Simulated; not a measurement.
# Si2S2Sr, a composed functional: a self-consistent calculation at fixed positions

Program: an electronic-structure code (development build), plane waves with its own PAW datasets. The cell is a known structure type with other elements put in, at an estimated volume. It was generated, and needn't be a real material.

## Input

Lengths are in Å, energies in eV and positions fractional. Keys for the starting density, mixing and convergence are left out.

```yaml
crystal:
  lattice:
    - [0.0, 4.425782, 0.0]
    - [4.425782, 0.0, 0.0]
    - [2.212891, 2.212891, -5.294771]
  atoms:
    - { symbol: Si, position: [0.389, 0.389, 0.222] }
    - { symbol: Si, position: [0.611, 0.611, 0.778] }
    - { symbol: S, position: [0.75, 0.25, 0.5] }
    - { symbol: S, position: [0.25, 0.75, 0.5] }
    - { symbol: Sr, position: [0.0, 0.0, 0.0] }
kpoints:
  mp_grid: { grid: [5, 5, 4], shift: [0.0, 0.0, 0.5] }
magnetization:
  spin_polarized: false
scf:
  occupations: { method: fermi_dirac }
  lower_state_search: "off"
hamiltonian:
  pseudopotentials: { kind: paw }
  xc:
    exchange: { pbe: { weight: 1.0, kappa: 0.808, mu: 0.2508 } }
    correlation: lyp
basis:
  ecutwfc: 420
```

## Result

- Free energy: -6663.2481 eV per cell, -1332.6496 eV per atom (its zero depends on the PAW datasets)
- Energy extrapolated to zero smearing: -6663.1865 eV per cell
- Valence electrons: 30
- k-points at the start of the run: 30
- Spin: not polarised

Electrons near each atom are the smooth valence density's integral over a sphere (radii in Å: Si 1.40, S 1.32, Sr 1.40). The spheres may overlap, only waves up to 11 Å⁻¹ are summed, and the values aren't ionic charges.

| Atom | Electrons |
|---|---|
| Si 1 | 3.18 |
| Si 2 | 3.18 |
| S 3 | 5.28 |
| S 4 | 5.28 |
| Sr 5 | 8.03 |

Long-wave Fourier components of the smooth valence density, as its integral over the cell times exp(-iG·r), in electrons:

| h k l | d, Å | Re | Im |
|---|---|---|---|
| 0 0 1 | 5.295 | -0.95 | 0.00 |
| 0 1 0 | 4.083 | 3.09 | 0.00 |
| 0 1 1 | 4.083 | 3.09 | 0.00 |
| 1 0 0 | 4.083 | 3.09 | 0.00 |
| 1 0 1 | 4.083 | 3.09 | 0.00 |
| 1 1 1 | 3.130 | 1.46 | 0.00 |
| 1 -1 0 | 3.130 | 1.47 | 0.00 |
| 0 1 2 | 2.760 | 4.80 | 0.00 |
| 0 1 -1 | 2.760 | 4.81 | 0.00 |
| 1 0 2 | 2.760 | 4.80 | 0.00 |
| 1 0 -1 | 2.760 | 4.81 | 0.00 |
| 1 1 0 | 2.694 | 8.69 | 0.00 |
| 1 1 2 | 2.694 | 8.70 | 0.00 |
| 1 -1 1 | 2.694 | 8.70 | 0.00 |

This state isn't known to be the ground state.
